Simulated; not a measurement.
# Ga4H4Sr2, a composed functional: a self-consistent calculation at fixed positions

Program: an electronic-structure code (development build), plane waves with its own PAW datasets. The cell is a slab in vacuum. It was generated, and needn't be a real material.

## Input

Lengths are in Å, energies in eV and positions fractional. Keys for the starting density, mixing and convergence are left out.

```yaml
crystal:
  lattice:
    - [4.611077, 0.0, 0.0]
    - [0.150367, -4.34759, 0.0]
    - [0.0, 0.0, 23.24715045]
  atoms:
    - { symbol: Ga, position: [0.429011, 0.746999, 0.47066195] }
    - { symbol: Ga, position: [0.450326, 0.269792, 0.63436379] }
    - { symbol: Ga, position: [0.548388, 0.741927, 0.37332778] }
    - { symbol: Ga, position: [0.545872, 0.257375, 0.52887169] }
    - { symbol: H, position: [0.072786, 0.752676, 0.47157609] }
    - { symbol: H, position: [0.109303, 0.255333, 0.62612053] }
    - { symbol: H, position: [0.835914, 0.762853, 0.36563621] }
    - { symbol: H, position: [0.858901, 0.242823, 0.53725942] }
    - { symbol: Sr, position: [0.961409, 0.232715, 0.41340606] }
    - { symbol: Sr, position: [0.93703, 0.746329, 0.57169744] }
kpoints:
  mp_grid: { grid: [4, 4, 1], shift: [0.0, 0.0, 0.0] }
magnetization:
  spin_polarized: false
scf:
  occupations: { method: fermi_dirac }
  lower_state_search: "off"
hamiltonian:
  pseudopotentials: { kind: paw }
  xc: { exchange: r2scan, correlation: pbe }
efield:
  axis: 3
  dipole_correction: true
  amplitude: 0.096
basis:
  ecutwfc: 500
```

## Result

- Free energy: -22332.1714 eV per cell, -2233.2171 eV per atom (its zero depends on the PAW datasets)
- Energy extrapolated to zero smearing: -22332.1378 eV per cell
- Valence electrons: 76
- k-points at the start of the run: 10
- Spin: not polarised

Electrons near each atom are the smooth valence density's integral over a sphere (radii in Å: Ga 1.40, H 0.66, Sr 1.40). The spheres may overlap, only waves up to 11 Å⁻¹ are summed, and the values aren't ionic charges.

| Atom | Electrons |
|---|---|
| Ga 1 | 12.36 |
| Ga 2 | 12.01 |
| Ga 3 | 12.41 |
| Ga 4 | 12.50 |
| H 5 | 0.71 |
| H 6 | 0.71 |
| H 7 | 0.84 |
| H 8 | 0.79 |
| Sr 9 | 8.02 |
| Sr 10 | 8.06 |

Long-wave Fourier components of the smooth valence density, as its integral over the cell times exp(-iG·r), in electrons:

| h k l | d, Å | Re | Im |
|---|---|---|---|
| 0 0 1 | 23.247 | -63.5 | -0.41 |
| 0 0 2 | 11.624 | 33.6 | 1.01 |
| 0 0 3 | 7.749 | -3.39 | -1.40 |
| 0 0 4 | 5.812 | -12.2 | 0.78 |
| 0 0 5 | 4.649 | 9.73 | 1.24 |
| 1 0 0 | 4.608 | -26.2 | 3.02 |
| 1 0 1 | 4.520 | 24.7 | -3.40 |
| 1 0 -1 | 4.520 | 17.4 | -1.72 |
| 0 1 0 | 4.348 | -1.95 | 0.07 |
| 1 0 2 | 4.284 | -13.3 | 1.91 |
| 1 0 -2 | 4.284 | -5.69 | 0.65 |
| 0 1 1 | 4.274 | 16.4 | -1.85 |
| 0 1 -1 | 4.274 | -13.6 | 0.46 |
| 0 1 2 | 4.072 | -20.6 | 3.60 |

This state isn't known to be the ground state.
